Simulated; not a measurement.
# Zn2Se4O8, r2SCAN: a self-consistent calculation at fixed positions

Program: an electronic-structure code (development build), plane waves with its own PAW datasets. The cell is a known structure type with other elements put in, then strained and with its atoms displaced. It was generated, and needn't be a real material.

## Input

Lengths are in Å, energies in eV and positions fractional. Keys for the starting density, mixing and convergence are left out.

```yaml
crystal:
  lattice:
    - [0.006092, 6.25272, -0.109569]
    - [6.43905, 0.006092, -0.05504]
    - [3.266992, 3.217835, -5.081065]
  atoms:
    - { symbol: Zn, position: [0.0168, 0.992654, 0.996894] }
    - { symbol: Zn, position: [0.765308, 0.226609, 0.513718] }
    - { symbol: Se, position: [0.886489, 0.606578, 0.777288] }
    - { symbol: Se, position: [0.387005, 0.595482, 0.256636] }
    - { symbol: Se, position: [0.388129, 0.645161, 0.755193] }
    - { symbol: Se, position: [0.36252, 0.122115, 0.248249] }
    - { symbol: O, position: [0.610091, 0.370472, 0.237185] }
    - { symbol: O, position: [0.135506, 0.410131, 0.737981] }
    - { symbol: O, position: [0.142218, 0.368533, 0.227732] }
    - { symbol: O, position: [0.13685, 0.867711, 0.693377] }
    - { symbol: O, position: [0.124281, 0.855302, 0.27993] }
    - { symbol: O, position: [0.626652, 0.409879, 0.751482] }
    - { symbol: O, position: [0.607974, 0.883976, 0.245136] }
    - { symbol: O, position: [0.61636, 0.848919, 0.757827] }
kpoints:
  mp_grid: { grid: [4, 4, 4], shift: [0.0, 0.5, 0.0] }
magnetization:
  spin_polarized: false
scf:
  occupations: { method: cold, width: 0.2181 }
  lower_state_search: "off"
hamiltonian:
  pseudopotentials: { kind: paw }
  xc: r2scan
basis:
  ecutwfc: 500
```

## Result

- Free energy: -33093.7721 eV per cell, -2363.8409 eV per atom (its zero depends on the PAW datasets)
- Energy extrapolated to zero smearing: -33093.7716 eV per cell
- Valence electrons: 136
- k-points at the start of the run: 32
- Spin: not polarised

Electrons near each atom are the smooth valence density's integral over a sphere (radii in Å: Zn 1.40, Se 1.40, O 0.95). The spheres may overlap, only waves up to 11 Å⁻¹ are summed, and the values aren't ionic charges.

| Atom | Electrons |
|---|---|
| Zn 1 | 10.86 |
| Zn 2 | 11.03 |
| Se 3 | 14.99 |
| Se 4 | 14.74 |
| Se 5 | 14.88 |
| Se 6 | 14.79 |
| O 7 | 5.55 |
| O 8 | 5.54 |
| O 9 | 5.57 |
| O 10 | 5.59 |
| O 11 | 5.50 |
| O 12 | 5.51 |
| O 13 | 5.50 |
| O 14 | 5.60 |

Long-wave Fourier components of the smooth valence density, as its integral over the cell times exp(-iG·r), in electrons:

| h k l | d, Å | Re | Im |
|---|---|---|---|
| 0 1 1 | 5.455 | -17.4 | -10.4 |
| 1 0 1 | 5.385 | -12.3 | 12.2 |
| 0 1 0 | 5.370 | -11.1 | 10.5 |
| 1 0 0 | 5.217 | -9.94 | -11.8 |
| 0 0 1 | 4.996 | 0.70 | 0.61 |
| 1 1 1 | 4.488 | 0.22 | -0.55 |
| 1 -1 0 | 4.481 | 1.17 | 0.83 |
| 1 1 2 | 3.402 | 18.6 | -1.05 |
| 1 -1 1 | 3.358 | 15.8 | -9.01 |
| 1 -1 -1 | 3.314 | 18.1 | 3.35 |
| 1 1 0 | 3.278 | 17.1 | -2.35 |
| 0 2 1 | 3.219 | 18.3 | -1.92 |
| 2 0 1 | 3.125 | 17.2 | 0.92 |
| 1 0 2 | 2.983 | 24.7 | 23.3 |

This state isn't known to be the ground state.
